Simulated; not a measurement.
# FeHfF6, LDA: a self-consistent calculation at fixed positions

Program: an electronic-structure code (development build), plane waves with its own PAW datasets. The cell is a known structure type with other elements put in, then strained and with its atoms displaced. It was generated, and needn't be a real material.

## Input

Lengths are in Å, energies in eV and positions fractional. Keys for the starting density, mixing and convergence are left out.

```yaml
crystal:
  lattice:
    - [5.557257, -0.003611, 0.001875]
    - [-2.781756, 4.828171, -0.007576]
    - [-2.778072, 1.604058, 4.728428]
  atoms:
    - { symbol: Fe, position: [0.020124, 0.014565, 0.98937], spin: 4.0 }
    - { symbol: Hf, position: [0.497386, 0.469538, 0.502311], spin: 0.0 }
    - { symbol: F, position: [0.143216, 0.251091, 0.236762], spin: 0.0 }
    - { symbol: F, position: [0.738426, 0.643826, 0.249737], spin: 0.0 }
    - { symbol: F, position: [0.322974, 0.835856, 0.222483], spin: 0.0 }
    - { symbol: F, position: [0.814936, 0.750184, 0.759223], spin: 0.0 }
    - { symbol: F, position: [0.243324, 0.329847, 0.732495], spin: 0.0 }
    - { symbol: F, position: [0.658023, 0.151356, 0.768096], spin: 0.0 }
kpoints:
  mp_grid: { grid: [4, 4, 4], shift: [0.0, 0.0, 0.0] }
magnetization:
  spin_polarized: true
  magnetic_field: 3.87
scf:
  occupations: { method: tetrahedron }
hamiltonian:
  pseudopotentials: { kind: paw }
  xc: lda
basis:
  ecutwfc: 420
```

## Result

- Free energy: -24665.6719 eV per cell, -3083.2090 eV per atom (its zero depends on the PAW datasets)
- Valence electrons: 84
- k-points at the start of the run: 36
- Spin: collinear
- Total spin moment of the cell: about 4.0 μB

Electrons near each atom are the smooth valence density's integral over a sphere (radii in Å: Fe 1.40, Hf 1.40, F 0.96). The spheres may overlap, only waves up to 11 Å⁻¹ are summed, and the values aren't ionic charges. The spin moments are the program's own, from other spheres that don't overlap.

| Atom | Electrons | Spin moment, μB |
|---|---|---|
| Fe 1 | 15.58 | 3.31 |
| Hf 2 | 24.22 | 0.00 |
| F 3 | 6.71 | 0.04 |
| F 4 | 6.69 | 0.03 |
| F 5 | 6.69 | 0.06 |
| F 6 | 6.69 | 0.05 |
| F 7 | 6.73 | 0.05 |
| F 8 | 6.72 | 0.03 |

Long-wave Fourier components of the smooth valence density, as its integral over the cell times exp(-iG·r), in electrons:

| h k l | d, Å | Re | Im |
|---|---|---|---|
| 0 0 1 | 4.732 | -5.75 | 1.19 |
| 0 1 0 | 4.573 | -7.43 | -5.43 |
| 1 -1 -1 | 4.560 | -8.01 | 0.72 |
| 1 0 0 | 4.557 | -7.78 | -1.55 |
| 1 -1 0 | 3.990 | 40.8 | -3.01 |
| 0 1 1 | 3.986 | 41.7 | 5.33 |
| 1 0 -1 | 3.985 | 40.7 | -0.28 |
| 0 1 -1 | 2.863 | 21.3 | 1.22 |
| 1 0 1 | 2.855 | 19.7 | -1.59 |
| 1 -1 -2 | 2.855 | 18.5 | -4.48 |
| 1 -2 -1 | 2.786 | 12.6 | -7.33 |
| 1 1 0 | 2.783 | 13.9 | -0.83 |
| 2 -1 -1 | 2.779 | 14.4 | -3.65 |
| 1 -1 1 | 2.448 | -6.80 | 3.69 |

This state isn't known to be the ground state.
